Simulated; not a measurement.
# Nb4Ir4Ge4, PBE: a self-consistent calculation at fixed positions

Program: an electronic-structure code (development build), plane waves with its own PAW datasets. The cell is strained, with displaced atoms. It was generated, and needn't be a real material.

## Input

Lengths are in Å, energies in eV and positions fractional. Keys for the starting density, mixing and convergence are left out.

```yaml
crystal:
  lattice:
    - [6.4658, 0.024064, 0.022783]
    - [0.01451, 3.831277, 0.06208]
    - [0.026158, 0.118209, 7.726302]
  atoms:
    - { symbol: Nb, position: [0.981793, 0.252834, 0.683877] }
    - { symbol: Nb, position: [0.528669, 0.761418, 0.176994] }
    - { symbol: Nb, position: [0.474283, 0.259839, 0.817792] }
    - { symbol: Nb, position: [0.023265, 0.757336, 0.325773] }
    - { symbol: Ir, position: [0.350102, 0.245196, 0.426747] }
    - { symbol: Ir, position: [0.141144, 0.74588, 0.944098] }
    - { symbol: Ir, position: [0.865817, 0.247647, 0.054707] }
    - { symbol: Ir, position: [0.649064, 0.74786, 0.559926] }
    - { symbol: Ge, position: [0.737911, 0.254417, 0.375071] }
    - { symbol: Ge, position: [0.764608, 0.754832, 0.865166] }
    - { symbol: Ge, position: [0.241808, 0.250087, 0.124369] }
    - { symbol: Ge, position: [0.253744, 0.736069, 0.624743] }
kpoints:
  mp_grid: { grid: [3, 5, 3], shift: [0.5, 0.0, 0.5] }
magnetization:
  spin_polarized: false
scf:
  occupations: { method: fermi_dirac }
  lower_state_search: "off"
hamiltonian:
  pseudopotentials: { kind: paw }
  xc: pbe
basis:
  ecutwfc: 420
```

## Result

- Free energy: -83136.0922 eV per cell, -6928.0077 eV per atom (its zero depends on the PAW datasets)
- Energy extrapolated to zero smearing: -83136.0148 eV per cell
- Valence electrons: 176
- k-points at the start of the run: 23
- Spin: not polarised

Electrons near each atom are the smooth valence density's integral over a sphere (radii in Å: Nb 1.40, Ir 1.40, Ge 1.40). The spheres may overlap, only waves up to 11 Å⁻¹ are summed, and the values aren't ionic charges.

| Atom | Electrons |
|---|---|
| Nb 1 | 11.32 |
| Nb 2 | 11.22 |
| Nb 3 | 11.22 |
| Nb 4 | 11.25 |
| Ir 5 | 16.20 |
| Ir 6 | 16.24 |
| Ir 7 | 16.19 |
| Ir 8 | 16.21 |
| Ge 9 | 13.61 |
| Ge 10 | 13.65 |
| Ge 11 | 13.74 |
| Ge 12 | 13.58 |

Long-wave Fourier components of the smooth valence density, as the integral over the cell of the density times exp(-iG·r), in electrons:

| h k l | d, Å | Re | Im |
|---|---|---|---|
| 0 0 1 | 7.723 | 0.21 | -0.04 |
| 1 0 0 | 6.466 | 2.45 | -0.69 |
| 1 0 1 | 4.974 | 15.2 | 0.56 |
| 1 0 -1 | 4.941 | 18.4 | -2.38 |
| 0 0 2 | 3.862 | 12.3 | 1.73 |
| 0 1 0 | 3.830 | -0.54 | -0.06 |
| 0 1 1 | 3.475 | -17.9 | -3.10 |
| 0 1 -1 | 3.389 | 19.3 | 0.85 |
| 1 0 2 | 3.325 | -11.3 | -0.56 |
| 1 1 0 | 3.306 | -1.60 | 1.51 |
| 1 0 -2 | 3.305 | 15.7 | -0.25 |
| 1 -1 0 | 3.284 | 1.64 | 0.47 |
| 2 0 0 | 3.233 | -22.0 | -0.83 |
| 1 1 1 | 3.073 | -0.54 | 0.51 |

This state isn't known to be the ground state.
